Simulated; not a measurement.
# Ru2K2N8, r2SCAN with spin-orbit coupling: a self-consistent calculation at fixed positions

Program: an electronic-structure code (development build), plane waves with its own PAW datasets. The cell is a known structure type with other elements put in, at an estimated volume. It was generated, and needn't be a real material.

## Input

Lengths are in Å, energies in eV and positions fractional. Keys for the starting density, mixing and convergence are left out.

```yaml
crystal:
  lattice:
    - [0.0, 5.547325, 0.0]
    - [5.547325, 0.0, 0.0]
    - [2.773662, 2.773662, -6.424077]
  atoms:
    - { symbol: Ru, position: [0.0, 0.0, 0.0] }
    - { symbol: Ru, position: [0.75, 0.25, 0.5] }
    - { symbol: K, position: [0.5, 0.5, 0.0] }
    - { symbol: K, position: [0.25, 0.75, 0.5] }
    - { symbol: "N", position: [0.19, 0.317, 0.854] }
    - { symbol: "N", position: [0.067, 0.206, 0.354] }
    - { symbol: "N", position: [0.956, 0.829, 0.854] }
    - { symbol: "N", position: [0.579, 0.44, 0.354] }
    - { symbol: "N", position: [0.56, 0.933, 0.646] }
    - { symbol: "N", position: [0.683, 0.044, 0.146] }
    - { symbol: "N", position: [0.794, 0.421, 0.646] }
    - { symbol: "N", position: [0.171, 0.81, 0.146] }
kpoints:
  mp_grid: { grid: [4, 4, 3], shift: [0.0, 0.0, 0.0] }
magnetization:
  noncollinear: true
  spin_orbit: true
scf:
  occupations: { method: fermi_dirac }
hamiltonian:
  pseudopotentials: { kind: paw_fr }
  xc: r2scan
basis:
  ecutwfc: 500
```

## Result

- Free energy: -17914.1933 eV per cell, -1492.8494 eV per atom (its zero depends on the PAW datasets)
- Energy extrapolated to zero smearing: -17913.9682 eV per cell
- Valence electrons: 90
- k-points at the start of the run: 26
- Spin: spinor wavefunctions, with every site's spin moment under 0.01 μB

Electrons near each atom are the smooth valence density's integral over a sphere (radii in Å: Ru 1.40, K 1.40, N 1.02). The spheres may overlap, only waves up to 11 Å⁻¹ are summed, and the values aren't ionic charges.

| Atom | Electrons |
|---|---|
| Ru 1 | 16.79 |
| Ru 2 | 16.79 |
| K 3 | 7.90 |
| K 4 | 7.90 |
| N 5 | 4.68 |
| N 6 | 4.68 |
| N 7 | 4.68 |
| N 8 | 4.68 |
| N 9 | 4.68 |
| N 10 | 4.68 |
| N 11 | 4.68 |
| N 12 | 4.68 |

Long-wave Fourier components of the smooth valence density, as its integral over the cell times exp(-iG·r), in electrons:

| h k l | d, Å | Re | Im |
|---|---|---|---|
| 0 1 1 | 5.093 | 9.17 | 9.17 |
| 1 0 1 | 5.093 | 9.17 | -9.17 |
| 0 1 0 | 5.093 | 9.17 | -9.17 |
| 1 0 0 | 5.093 | 9.17 | 9.17 |
| 0 1 2 | 3.390 | 10.9 | -10.9 |
| 1 0 2 | 3.390 | 10.9 | 10.9 |
| 0 1 -1 | 3.390 | 10.9 | 10.9 |
| 1 0 -1 | 3.390 | 10.9 | -10.9 |
| 1 1 0 | 3.348 | 32.1 | 0.00 |
| 1 1 2 | 3.348 | 32.1 | 0.00 |
| 1 -1 1 | 3.348 | 32.1 | 0.00 |
| 1 -1 -1 | 3.348 | 32.1 | 0.00 |
| 0 0 2 | 3.212 | 23.2 | 0.00 |
| 0 2 1 | 2.774 | 15.8 | 0.00 |

A later search on this cell and these settings reached a state 167 meV per atom lower, so the state above isn't the ground state.
